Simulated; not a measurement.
# O7SrV2Ge2, a composed functional: a self-consistent calculation at fixed positions

Program: an electronic-structure code (development build), plane waves with its own PAW datasets. The cell is a known structure type with other elements put in, at an estimated volume. It was generated, and needn't be a real material.

## Input

Lengths are in Å, energies in eV and positions fractional. Keys for the starting density, mixing and convergence are left out.

```yaml
crystal:
  lattice:
    - [2.57784236, 4.46494733, 0.0]
    - [-2.57784236, 4.46494733, 0.0]
    - [0.0, -2.97662822, 8.38827637]
  atoms:
    - { symbol: O, position: [0.5, 0.4999, 0.4999] }
    - { symbol: O, position: [0.3205, 0.9572, 0.7927] }
    - { symbol: O, position: [0.515, 0.3205, 0.7927] }
    - { symbol: O, position: [0.9572, 0.515, 0.7927] }
    - { symbol: O, position: [0.485, 0.0428, 0.2073] }
    - { symbol: O, position: [0.0428, 0.6795, 0.2073] }
    - { symbol: O, position: [0.6795, 0.485, 0.2073] }
    - { symbol: Sr, position: [0.0, 0.0, 0.0] }
    - { symbol: V, position: [0.5704, 0.5703, 0.7111] }
    - { symbol: V, position: [0.4296, 0.4297, 0.2889] }
    - { symbol: Ge, position: [0.7353, 0.7352, 0.2058] }
    - { symbol: Ge, position: [0.2647, 0.2648, 0.7942] }
kpoints:
  mp_grid: { grid: [4, 4, 2], shift: [0.0, 0.0, 0.5] }
magnetization:
  spin_polarized: false
scf:
  occupations: { method: gaussian, width: 0.0736 }
  lower_state_search: "off"
hamiltonian:
  pseudopotentials: { kind: paw }
  xc: { exchange: { b88: 0.1, pbe: 0.9 }, correlation: pbe }
basis:
  ecutwfc: 420
```

## Result

- Free energy: -21923.1609 eV per cell, -1826.9301 eV per atom (its zero depends on the PAW datasets)
- Energy extrapolated to zero smearing: -21923.1500 eV per cell
- Valence electrons: 106
- k-points at the start of the run: 16
- Spin: not polarised

Electrons near each atom are the smooth valence density's integral over a sphere (radii in Å: O 0.95, Sr 1.40, V 1.40, Ge 1.40). The spheres may overlap, only waves up to 11 Å⁻¹ are summed, and the values aren't ionic charges.

| Atom | Electrons |
|---|---|
| O 1 | 5.77 |
| O 2 | 6.16 |
| O 3 | 6.16 |
| O 4 | 6.16 |
| O 5 | 6.16 |
| O 6 | 6.16 |
| O 7 | 6.16 |
| Sr 8 | 7.97 |
| V 9 | 13.88 |
| V 10 | 13.89 |
| Ge 11 | 18.39 |
| Ge 12 | 18.39 |

Long-wave Fourier components of the smooth valence density, as its integral over the cell times exp(-iG·r), in electrons:

| h k l | d, Å | Re | Im |
|---|---|---|---|
| 0 0 1 | 8.388 | 13.5 | 0.00 |
| 0 1 0 | 4.396 | -24.4 | 0.00 |
| 1 0 0 | 4.396 | -24.4 | 0.00 |
| 1 1 -1 | 4.396 | -24.4 | 0.00 |
| 0 1 -1 | 4.208 | -4.29 | 0.00 |
| 1 0 -1 | 4.208 | -4.28 | 0.00 |
| 1 1 0 | 4.208 | -4.28 | 0.00 |
| 0 0 2 | 4.194 | -51.7 | 0.01 |
| 0 1 1 | 3.641 | 30.4 | 0.01 |
| 1 0 1 | 3.641 | 30.4 | 0.00 |
| 1 1 -2 | 3.641 | 30.4 | 0.00 |
| 0 1 -2 | 3.340 | 3.04 | 0.00 |
| 1 0 -2 | 3.340 | 3.02 | 0.01 |
| 1 1 1 | 3.340 | 3.03 | -0.01 |

This state isn't known to be the ground state.
